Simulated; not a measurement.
# Pt6Ba2Te2, a composed functional: a self-consistent calculation at fixed positions

Program: an electronic-structure code (development build), plane waves with its own PAW datasets. The cell is a known structure type with other elements put in, at an estimated volume. It was generated, and needn't be a real material.

## Input

Lengths are in Å, energies in eV and positions fractional. Keys for the starting density, mixing and convergence are left out.

```yaml
crystal:
  lattice:
    - [3.276537, 5.675127, 0.0]
    - [-3.276537, 5.675127, 0.0]
    - [0.0, 0.0, 5.650415]
  atoms:
    - { symbol: Pt, position: [0.83333, 0.83333, 0.25] }
    - { symbol: Pt, position: [0.16667, 0.66666, 0.75] }
    - { symbol: Pt, position: [0.33334, 0.83333, 0.25] }
    - { symbol: Pt, position: [0.16667, 0.16667, 0.75] }
    - { symbol: Pt, position: [0.83333, 0.33334, 0.25] }
    - { symbol: Pt, position: [0.66666, 0.16667, 0.75] }
    - { symbol: Ba, position: [0.3333, 0.3334, 0.25] }
    - { symbol: Ba, position: [0.6666, 0.6667, 0.75] }
    - { symbol: Te, position: [0.0, 0.0, 0.0] }
    - { symbol: Te, position: [0.0, 0.0, 0.5] }
kpoints:
  mp_grid: { grid: [2, 2, 2], shift: [0, 0, 0] }
magnetization:
  spin_polarized: false
scf:
  occupations: { method: fermi_dirac, width: 0.113 }
hamiltonian:
  pseudopotentials: { kind: paw }
  xc: { preset: r2scan0, exx: 0.219 }
basis:
  ecutwfc: 500
```

## Result

The hybrid ran on the mesh above. Its free energy and density were then corrected to a 3×3×3 mesh, by adding the change that an r2SCAN run showed between the two meshes.

- Free energy: -101118.2797 eV per cell, -10111.8280 eV per atom (its zero depends on the PAW datasets)
- Valence electrons: 160
- k-points at the start of the run: 6
- Spin: not polarised

Electrons near each atom are the smooth valence density's integral over a sphere (radii in Å: Pt 1.40, Ba 1.40, Te 1.40). The spheres may overlap, only waves up to 11 Å⁻¹ are summed, and the values aren't ionic charges.

| Atom | Electrons |
|---|---|
| Pt 1 | 17.40 |
| Pt 2 | 17.39 |
| Pt 3 | 17.39 |
| Pt 4 | 17.40 |
| Pt 5 | 17.39 |
| Pt 6 | 17.39 |
| Ba 7 | 7.40 |
| Ba 8 | 7.40 |
| Te 9 | 15.39 |
| Te 10 | 15.39 |

Long-wave Fourier components of the smooth valence density, as its integral over the cell times exp(-iG·r), in electrons:

| h k l | d, Å | Re | Im |
|---|---|---|---|
| 0 1 0 | 5.675 | 35.2 | 0.00 |
| 1 0 0 | 5.675 | 35.2 | 0.00 |
| 1 1 0 | 5.675 | 35.2 | 0.00 |
| 0 1 1 | 4.004 | 14.3 | 0.00 |
| 0 1 -1 | 4.004 | -14.3 | 0.00 |
| 1 0 1 | 4.004 | 14.3 | 0.00 |
| 1 0 -1 | 4.004 | -14.3 | 0.00 |
| 1 1 1 | 4.004 | -14.3 | 0.00 |
| 1 1 -1 | 4.004 | 14.3 | 0.00 |
| 1 -1 0 | 3.276 | 4.19 | 0.00 |
| 1 2 0 | 3.276 | 4.18 | 0.00 |
| 2 1 0 | 3.276 | 4.18 | 0.00 |
| 0 2 0 | 2.838 | -16.3 | 0.00 |
| 2 0 0 | 2.838 | -16.3 | 0.00 |

This state isn't known to be the ground state.
